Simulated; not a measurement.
# TmGe, r2SCAN: a self-consistent calculation at fixed positions

Program: an electronic-structure code (development build), plane waves with its own PAW datasets. The cell is a known structure type with other elements put in, then strained and with its atoms displaced. It was generated, and needn't be a real material.

## Input

Lengths are in Å, energies in eV and positions fractional. Keys for the starting density, mixing and convergence are left out.

```yaml
crystal:
  lattice:
    - [3.468075, -0.033849, 0.032475]
    - [-0.033849, 3.401014, 0.106546]
    - [0.032475, 0.106546, 3.448197]
  atoms:
    - { symbol: Tm, position: [0.45349, 0.514453, 0.528322] }
    - { symbol: Ge, position: [0.012003, 0.029301, 0.093676] }
kpoints:
  mp_grid: { grid: [5, 5, 5], shift: [0.0, 0.0, 0.0] }
magnetization:
  spin_polarized: false
scf:
  occupations: { method: fermi_dirac }
  lower_state_search: standard
hamiltonian:
  pseudopotentials: { kind: paw }
  xc: r2scan
basis:
  ecutwfc: 500
```

## Result

- Free energy: -17226.0232 eV per cell, -8613.0116 eV per atom (its zero depends on the PAW datasets)
- Energy extrapolated to zero smearing: -17225.8910 eV per cell
- Valence electrons: 37
- k-points at the start of the run: 63
- Spin: not polarised

Electrons near each atom are the smooth valence density's integral over a sphere (radii in Å: Tm 1.40, Ge 1.40). The spheres may overlap, only waves up to 11 Å⁻¹ are summed, and the values aren't ionic charges.

| Atom | Electrons |
|---|---|
| Tm 1 | 21.01 |
| Ge 2 | 13.06 |

Long-wave Fourier components of the smooth valence density, as the integral over the cell of the density times exp(-iG·r), in electrons:

| h k l | d, Å | Re | Im |
|---|---|---|---|
| 1 0 0 | 3.467 | -5.80 | -5.74 |
| 0 0 1 | 3.443 | -8.00 | -2.86 |
| 0 1 0 | 3.396 | -6.55 | -0.39 |
| 0 1 1 | 2.497 | 19.7 | -9.76 |
| 1 0 1 | 2.467 | 20.5 | -3.69 |
| 1 -1 0 | 2.451 | 21.3 | 6.08 |
| 1 0 -1 | 2.419 | 19.5 | 10.3 |
| 1 1 0 | 2.401 | 21.4 | 0.58 |
| 0 1 -1 | 2.345 | 20.8 | 4.39 |
| 1 -1 -1 | 2.027 | -4.45 | -1.62 |
| 1 1 1 | 2.025 | -7.05 | -5.74 |
| 1 -1 1 | 1.968 | -5.00 | -5.63 |
| 1 1 -1 | 1.918 | -3.86 | -1.92 |
| 2 0 0 | 1.734 | 14.6 | 4.51 |

This state isn't known to be the ground state. Spin polarisation was switched off, and a magnetic state may lie much lower.
